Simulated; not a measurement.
# Ho4Ni4Ga4, r2SCAN: a self-consistent calculation at fixed positions

Program: an electronic-structure code (development build), plane waves with its own PAW datasets. The cell matches entry 1523099 of the Crystallography Open Database, at 0.997 times its volume per atom.

## Input

Lengths are in Å, energies in eV and positions fractional. Keys for the starting density, mixing and convergence are left out.

```yaml
crystal:
  lattice:
    - [6.80295926, 0.0, 0.0]
    - [0.0, 4.26995314, 0.0]
    - [0.0, 0.0, 7.30936072]
  atoms:
    - { symbol: Ho, position: [0.023, 0.25, 0.195] }
    - { symbol: Ho, position: [0.477, 0.75, 0.695] }
    - { symbol: Ho, position: [0.523, 0.25, 0.305] }
    - { symbol: Ho, position: [0.977, 0.75, 0.805] }
    - { symbol: Ni, position: [0.798, 0.25, 0.589] }
    - { symbol: Ni, position: [0.702, 0.75, 0.089] }
    - { symbol: Ni, position: [0.298, 0.25, 0.911] }
    - { symbol: Ni, position: [0.202, 0.75, 0.411] }
    - { symbol: Ga, position: [0.19, 0.25, 0.573] }
    - { symbol: Ga, position: [0.31, 0.75, 0.073] }
    - { symbol: Ga, position: [0.69, 0.25, 0.927] }
    - { symbol: Ga, position: [0.81, 0.75, 0.427] }
kpoints:
  mp_grid: { grid: [3, 4, 3], shift: [0.0, 0.5, 0.0] }
magnetization:
  spin_polarized: false
scf:
  occupations: { method: fermi_dirac }
  lower_state_search: standard
hamiltonian:
  pseudopotentials: { kind: paw }
  xc: r2scan
basis:
  ecutwfc: 500
```

## Result

- Free energy: -83861.0578 eV per cell, -6988.4215 eV per atom (its zero depends on the PAW datasets)
- Energy extrapolated to zero smearing: -83860.2795 eV per cell
- Valence electrons: 208
- k-points at the start of the run: 18 (the crystal's symmetry wasn't imposed)
- Spin: not polarised

Electrons near each atom are the smooth valence density's integral over a sphere (radii in Å: Ho 1.40, Ni 1.38, Ga 1.40). The spheres may overlap, only waves up to 11 Å⁻¹ are summed, and the values aren't ionic charges.

| Atom | Electrons |
|---|---|
| Ho 1 | 18.95 |
| Ho 2 | 18.95 |
| Ho 3 | 18.95 |
| Ho 4 | 18.95 |
| Ni 5 | 17.78 |
| Ni 6 | 17.78 |
| Ni 7 | 17.78 |
| Ni 8 | 17.78 |
| Ga 9 | 12.32 |
| Ga 10 | 12.32 |
| Ga 11 | 12.32 |
| Ga 12 | 12.32 |

Long-wave Fourier components of the smooth valence density, as its integral over the cell times exp(-iG·r), in electrons:

| h k l | d, Å | Re | Im |
|---|---|---|---|
| 1 0 1 | 4.980 | -7.75 | 0.00 |
| 1 0 -1 | 4.980 | -7.75 | 0.00 |
| 0 1 1 | 3.687 | -8.19 | 0.00 |
| 0 1 -1 | 3.687 | 8.19 | 0.00 |
| 0 0 2 | 3.655 | 3.35 | 0.00 |
| 2 0 0 | 3.401 | -20.0 | 0.00 |
| 1 1 1 | 3.241 | -17.0 | 0.00 |
| 1 1 -1 | 3.241 | -17.0 | 0.00 |
| 1 -1 1 | 3.241 | 17.0 | 0.00 |
| 1 -1 -1 | 3.241 | 17.0 | 0.00 |
| 1 0 2 | 3.220 | 15.4 | 0.00 |
| 1 0 -2 | 3.220 | -15.4 | 0.00 |
| 2 0 1 | 3.084 | -20.2 | 0.00 |
| 2 0 -1 | 3.084 | 20.2 | 0.00 |

This state isn't known to be the ground state.
